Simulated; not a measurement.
# F6CdMn, r2SCAN +U with spin-orbit coupling: a self-consistent calculation at fixed positions

Program: an electronic-structure code (development build), plane waves with its own PAW datasets. The cell is a known structure type with other elements put in, at an estimated volume. It was generated, and needn't be a real material.

## Input

Lengths are in Å, energies in eV and positions fractional. Keys for the starting density, mixing and convergence are left out.

```yaml
crystal:
  lattice:
    - [5.027354, 0.0, 0.0]
    - [-2.513677, 4.353817, 0.0]
    - [-2.513677, 1.451272, 4.74696]
  atoms:
    - { symbol: F, position: [0.25, 0.083, 0.751] }
    - { symbol: F, position: [0.917, 0.416, 0.751] }
    - { symbol: F, position: [0.584, 0.75, 0.751] }
    - { symbol: F, position: [0.75, 0.917, 0.249] }
    - { symbol: F, position: [0.083, 0.584, 0.249] }
    - { symbol: F, position: [0.416, 0.25, 0.249] }
    - { symbol: Cd, position: [0.5, 0.5, 0.5] }
    - { symbol: Mn, position: [0.0, 0.0, 0.0], spin: 4.5, spin_axis: [-0.45177, 0.26083, 0.85315] }
kpoints:
  mp_grid: { grid: [4, 4, 4], shift: [0.0, 0.0, 0.0] }
magnetization:
  noncollinear: true
  spin_orbit: true
scf:
  occupations: { method: fermi_dirac }
hamiltonian:
  pseudopotentials: { kind: paw_fr }
  xc: r2scan
  hubbard:
    projectors: all-electron-ortho-atomic
    sites: [{ species: Mn, l: d, u_eff: 1.51 }]
basis:
  ecutwfc: 500
```

## Result

- Free energy: -17020.8568 eV per cell, -2127.6071 eV per atom (its zero depends on the PAW datasets)
- Energy extrapolated to zero smearing: -17020.8389 eV per cell
- Valence electrons: 77
- k-points at the start of the run: 36
- Spin: spinor wavefunctions
- Total spin moment of the cell: about (-1.4, 0.8, 2.6) μB

Electrons near each atom are the smooth valence density's integral over a sphere (radii in Å: F 0.96, Cd 1.40, Mn 1.40). The spheres may overlap, only waves up to 11 Å⁻¹ are summed, and the values aren't ionic charges. The spin moments are the program's own, under a smooth weight round each atom that overlaps its neighbours', so an atom can show some of a neighbour's spin and they needn't add up to the total.

| Atom | Electrons | Spin moment (x, y, z), μB |
|---|---|---|
| F 1 | 6.69 | 0.00, 0.00, 0.01 |
| F 2 | 6.69 | 0.00, 0.00, 0.01 |
| F 3 | 6.69 | 0.00, 0.00, 0.01 |
| F 4 | 6.69 | 0.00, 0.00, 0.01 |
| F 5 | 6.69 | 0.00, 0.00, 0.01 |
| F 6 | 6.69 | 0.00, 0.00, 0.01 |
| Cd 7 | 19.10 | 0.07, -0.04, -0.12 |
| Mn 8 | 14.08 | -1.55, 0.89, 2.92 |

Eigenvalues of the Hubbard occupation matrices (spin and orbital together):

- Mn 8 3d: 0.06 0.06 0.06 0.18 0.18 0.62 0.62 0.99 0.99 0.99

Long-wave Fourier components of the smooth valence density, as its integral over the cell times exp(-iG·r), in electrons:

| h k l | d, Å | Re | Im |
|---|---|---|---|
| 0 0 1 | 4.747 | -4.05 | 0.00 |
| 0 1 0 | 4.164 | -4.08 | 0.00 |
| 1 0 0 | 4.164 | -4.08 | 0.00 |
| 1 -1 -1 | 4.164 | -4.08 | 0.00 |
| 0 1 1 | 3.715 | 26.1 | 0.00 |
| 1 0 -1 | 3.715 | 26.1 | 0.00 |
| 1 -1 0 | 3.715 | 26.1 | 0.00 |
| 0 1 -1 | 2.756 | 22.1 | 0.00 |
| 1 0 1 | 2.756 | 22.1 | 0.00 |
| 1 -1 -2 | 2.756 | 22.1 | 0.00 |
| 1 1 0 | 2.514 | 6.17 | 0.00 |
| 1 -2 -1 | 2.514 | 6.17 | 0.00 |
| 2 -1 -1 | 2.514 | 6.17 | 0.00 |
| 1 -1 1 | 2.384 | -2.67 | 0.00 |

This state isn't known to be the ground state.
